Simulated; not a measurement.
# Ir4As8Tb4, r2SCAN: a self-consistent calculation at fixed positions

Program: an electronic-structure code (development build), plane waves with its own PAW datasets. The cell is a known structure type with other elements put in, at an estimated volume. It was generated, and needn't be a real material.

## Input

Lengths are in Å, energies in eV and positions fractional. Keys for the starting density, mixing and convergence are left out.

```yaml
crystal:
  lattice:
    - [0.0, 0.0, 9.015138]
    - [4.357323, 0.0, 0.0]
    - [2.178662, 8.15532, -4.507569]
  atoms:
    - { symbol: Ir, position: [0.3962, 0.3553, 0.2894] }
    - { symbol: Ir, position: [0.1068, 0.6447, 0.7106] }
    - { symbol: Ir, position: [0.6038, 0.6447, 0.7106] }
    - { symbol: Ir, position: [0.8932, 0.3553, 0.2894] }
    - { symbol: As, position: [0.6443, 0.2026, 0.5948] }
    - { symbol: As, position: [0.0495, 0.7974, 0.4052] }
    - { symbol: As, position: [0.3557, 0.7974, 0.4052] }
    - { symbol: As, position: [0.9505, 0.2026, 0.5948] }
    - { symbol: As, position: [0.5739, 0.4261, 0.1478] }
    - { symbol: As, position: [0.4261, 0.5739, 0.8522] }
    - { symbol: Tb, position: [0.2575, 0.0, 0.0] }
    - { symbol: Tb, position: [0.7425, 0.0, 0.0] }
    - { symbol: As, position: [0.0761, 0.4239, 0.1522] }
    - { symbol: As, position: [0.9239, 0.5761, 0.8478] }
    - { symbol: Tb, position: [0.7106, 0.7894, 0.4212] }
    - { symbol: Tb, position: [0.2894, 0.2106, 0.5788] }
kpoints:
  mp_grid: { grid: [3, 4, 3], shift: [0.0, 0.0, 0.5] }
magnetization:
  spin_polarized: false
scf:
  occupations: { method: fermi_dirac, width: 0.0271 }
  lower_state_search: standard
hamiltonian:
  pseudopotentials: { kind: paw }
  xc: r2scan
basis:
  ecutwfc: 500
```

## Result

- Free energy: -126530.5199 eV per cell, -7908.1575 eV per atom (its zero depends on the PAW datasets)
- Energy extrapolated to zero smearing: -126530.4956 eV per cell
- Valence electrons: 264
- k-points at the start of the run: 14
- Spin: not polarised

Electrons near each atom are the smooth valence density's integral over a sphere (radii in Å: Ir 1.40, As 1.40, Tb 1.40). The spheres may overlap, only waves up to 11 Å⁻¹ are summed, and the values aren't ionic charges.

| Atom | Electrons |
|---|---|
| Ir 1 | 16.13 |
| Ir 2 | 16.13 |
| Ir 3 | 16.13 |
| Ir 4 | 16.13 |
| As 5 | 14.27 |
| As 6 | 14.27 |
| As 7 | 14.27 |
| As 8 | 14.27 |
| As 9 | 14.32 |
| As 10 | 14.32 |
| Tb 11 | 16.70 |
| Tb 12 | 16.70 |
| As 13 | 14.16 |
| As 14 | 14.16 |
| Tb 15 | 16.86 |
| Tb 16 | 16.86 |

Long-wave Fourier components of the smooth valence density, as its integral over the cell times exp(-iG·r), in electrons:

| h k l | d, Å | Re | Im |
|---|---|---|---|
| 0 0 1 | 8.155 | -24.8 | 0.00 |
| 1 0 0 | 7.890 | -1.28 | 0.00 |
| 1 0 -1 | 7.890 | -1.28 | 0.00 |
| 1 0 1 | 4.656 | -3.82 | 0.00 |
| 1 0 -2 | 4.656 | -3.82 | 0.00 |
| 2 0 -1 | 4.508 | -20.9 | 0.00 |
| 0 1 0 | 4.210 | -24.8 | 0.00 |
| 0 1 1 | 4.210 | -24.8 | 0.00 |
| 0 0 2 | 4.078 | 1.84 | 0.00 |
| 2 0 0 | 3.945 | 1.14 | 0.00 |
| 2 0 -2 | 3.945 | 1.14 | 0.00 |
| 1 -1 -1 | 3.923 | -1.77 | 0.00 |
| 1 1 0 | 3.923 | -1.77 | 0.00 |
| 1 -1 0 | 3.535 | 1.07 | 0.00 |

This state isn't known to be the ground state.
